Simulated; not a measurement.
# Dy4Ge4Al2, a composed functional: a self-consistent calculation at fixed positions

Program: an electronic-structure code (development build), plane waves with its own PAW datasets. The cell is a slab in vacuum. It was generated, and needn't be a real material.

## Input

Lengths are in Å, energies in eV and positions fractional. Keys for the starting density, mixing and convergence are left out.

```yaml
crystal:
  lattice:
    - [4.247017, 0.0, 0.0]
    - [0.006917, -6.968774, 0.0]
    - [0.0, 0.0, 23.03979834]
  atoms:
    - { symbol: Dy, position: [0.502128, 0.677181, 0.41696134] }
    - { symbol: Dy, position: [0.503342, 0.180586, 0.46157826] }
    - { symbol: Dy, position: [0.506861, 0.318996, 0.61726362] }
    - { symbol: Dy, position: [0.505771, 0.816839, 0.56890487] }
    - { symbol: Ge, position: [0.004473, 0.12915, 0.55398185] }
    - { symbol: Ge, position: [0.012868, 0.628945, 0.63107316] }
    - { symbol: Ge, position: [0.003317, 0.864191, 0.48033596] }
    - { symbol: Ge, position: [0.002284, 0.36034, 0.40479237] }
    - { symbol: Al, position: [0.004946, 0.995165, 0.36892684] }
    - { symbol: Al, position: [0.996214, 0.505768, 0.51934764] }
kpoints:
  mp_grid: { grid: [4, 3, 1], shift: [0.0, 0.5, 0.0] }
magnetization:
  spin_polarized: false
scf:
  occupations: { method: fermi_dirac }
  lower_state_search: "off"
hamiltonian:
  pseudopotentials: { kind: paw }
  xc: { exchange: { slater: 0.33, pbe: 0.67 }, correlation: lyp }
efield:
  axis: 3
  dipole_correction: true
basis:
  ecutwfc: 420
```

## Result

- Free energy: -60070.4063 eV per cell, -6007.0406 eV per atom (its zero depends on the PAW datasets)
- Energy extrapolated to zero smearing: -60068.8857 eV per cell
- Valence electrons: 142
- k-points at the start of the run: 7
- Spin: not polarised

Electrons near each atom are the smooth valence density's integral over a sphere (radii in Å: Dy 1.40, Ge 1.40, Al 1.40). The spheres may overlap, only waves up to 11 Å⁻¹ are summed, and the values aren't ionic charges.

| Atom | Electrons |
|---|---|
| Dy 1 | 17.90 |
| Dy 2 | 18.00 |
| Dy 3 | 17.89 |
| Dy 4 | 17.96 |
| Ge 5 | 13.13 |
| Ge 6 | 12.88 |
| Ge 7 | 13.23 |
| Ge 8 | 12.99 |
| Al 9 | 1.85 |
| Al 10 | 2.02 |

Long-wave Fourier components of the smooth valence density, as the integral over the cell of the density times exp(-iG·r), in electrons:

| h k l | d, Å | Re | Im |
|---|---|---|---|
| 0 0 1 | 23.040 | -122 | 10.5 |
| 0 0 2 | 11.520 | 71.1 | -12.3 |
| 0 0 3 | 7.680 | -14.2 | 3.12 |
| 0 1 0 | 6.969 | -0.44 | -0.02 |
| 0 1 1 | 6.670 | -4.85 | -1.84 |
| 0 1 -1 | 6.670 | -4.59 | 1.66 |
| 0 1 2 | 5.963 | 17.4 | -0.63 |
| 0 1 -2 | 5.963 | 16.5 | 1.50 |
| 0 0 4 | 5.760 | -26.3 | 11.6 |
| 0 1 3 | 5.161 | -29.8 | 7.60 |
| 0 1 -3 | 5.161 | -27.1 | -9.38 |
| 0 0 5 | 4.608 | 40.5 | -22.6 |
| 0 1 4 | 4.440 | 34.9 | -14.8 |
| 0 1 -4 | 4.440 | 28.7 | 16.5 |

This state isn't known to be the ground state. Spin polarisation was switched off, and a magnetic state may lie much lower.
